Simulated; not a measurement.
# Ce4Cl2N6C2, PBE: a self-consistent calculation at fixed positions

Program: an electronic-structure code (development build), plane waves with its own PAW datasets. The cell is disordered. It was generated, and needn't be a real material.

## Input

Lengths are in Å, energies in eV and positions fractional. Keys for the starting density, mixing and convergence are left out.

```yaml
crystal:
  lattice:
    - [6.023172, 0.724717, -0.276472]
    - [-1.105497, 6.723362, -0.732755]
    - [1.829343, 0.219287, 6.062983]
  atoms:
    - { symbol: Ce, position: [0.699383, 0.392528, 0.563168] }
    - { symbol: Ce, position: [0.277037, 0.819183, 0.895199] }
    - { symbol: Ce, position: [0.7546, 0.879699, 0.37491] }
    - { symbol: Ce, position: [0.25741, 0.580879, 0.368834] }
    - { symbol: Cl, position: [0.667268, 0.158322, 0.05528] }
    - { symbol: Cl, position: [0.728452, 0.49751, 0.119867] }
    - { symbol: "N", position: [0.182703, 0.969856, 0.547557] }
    - { symbol: "N", position: [0.038549, 0.35937, 0.971163] }
    - { symbol: "N", position: [0.708566, 0.857079, 0.954025] }
    - { symbol: "N", position: [0.258614, 0.188495, 0.110531] }
    - { symbol: "N", position: [0.468066, 0.374991, 0.983684] }
    - { symbol: "N", position: [0.921998, 0.755209, 0.6992] }
    - { symbol: C, position: [0.25001, 0.26815, 0.621443] }
    - { symbol: C, position: [0.083825, 0.167392, 0.402178] }
kpoints:
  mp_grid: { grid: [3, 3, 3], shift: [0.0, 0.0, 0.0] }
magnetization:
  spin_polarized: false
scf:
  occupations: { method: fermi_dirac }
  lower_state_search: "off"
hamiltonian:
  pseudopotentials: { kind: paw }
  xc: pbe
basis:
  ecutwfc: 420
```

## Result

- Free energy: -31249.1682 eV per cell, -2232.0834 eV per atom (its zero depends on the PAW datasets)
- Energy extrapolated to zero smearing: -31248.6615 eV per cell
- Valence electrons: 100
- k-points at the start of the run: 14
- Spin: not polarised

Electrons near each atom are the smooth valence density's integral over a sphere (radii in Å: Ce 1.40, Cl 1.28, N 1.02, C 1.06). The spheres may overlap, only waves up to 11 Å⁻¹ are summed, and the values aren't ionic charges.

| Atom | Electrons |
|---|---|
| Ce 1 | 9.28 |
| Ce 2 | 9.21 |
| Ce 3 | 9.29 |
| Ce 4 | 9.32 |
| Cl 5 | 6.28 |
| Cl 6 | 6.37 |
| N 7 | 4.43 |
| N 8 | 4.28 |
| N 9 | 4.45 |
| N 10 | 4.42 |
| N 11 | 4.53 |
| N 12 | 4.47 |
| C 13 | 3.20 |
| C 14 | 3.35 |

Long-wave Fourier components of the smooth valence density, as its integral over the cell times exp(-iG·r), in electrons:

| h k l | d, Å | Re | Im |
|---|---|---|---|
| 0 1 0 | 6.807 | -3.20 | 0.22 |
| 0 0 1 | 6.104 | 1.54 | -4.29 |
| 1 0 0 | 5.885 | -0.70 | 1.11 |
| 1 0 1 | 4.873 | -4.28 | 2.83 |
| 0 1 -1 | 4.813 | 4.56 | -6.58 |
| 1 -1 0 | 4.474 | 4.70 | -4.39 |
| 1 1 0 | 4.430 | 2.95 | 2.02 |
| 0 1 1 | 4.317 | -3.22 | -1.98 |
| 1 -1 1 | 4.154 | 3.63 | -3.39 |
| 1 0 -1 | 3.798 | -10.2 | -1.16 |
| 1 1 1 | 3.795 | -0.80 | 2.02 |
| 1 1 -1 | 3.407 | -7.28 | -2.52 |
| 0 2 0 | 3.404 | -4.94 | 14.9 |
| 1 -1 -1 | 3.233 | -14.0 | 3.62 |

This state isn't known to be the ground state.
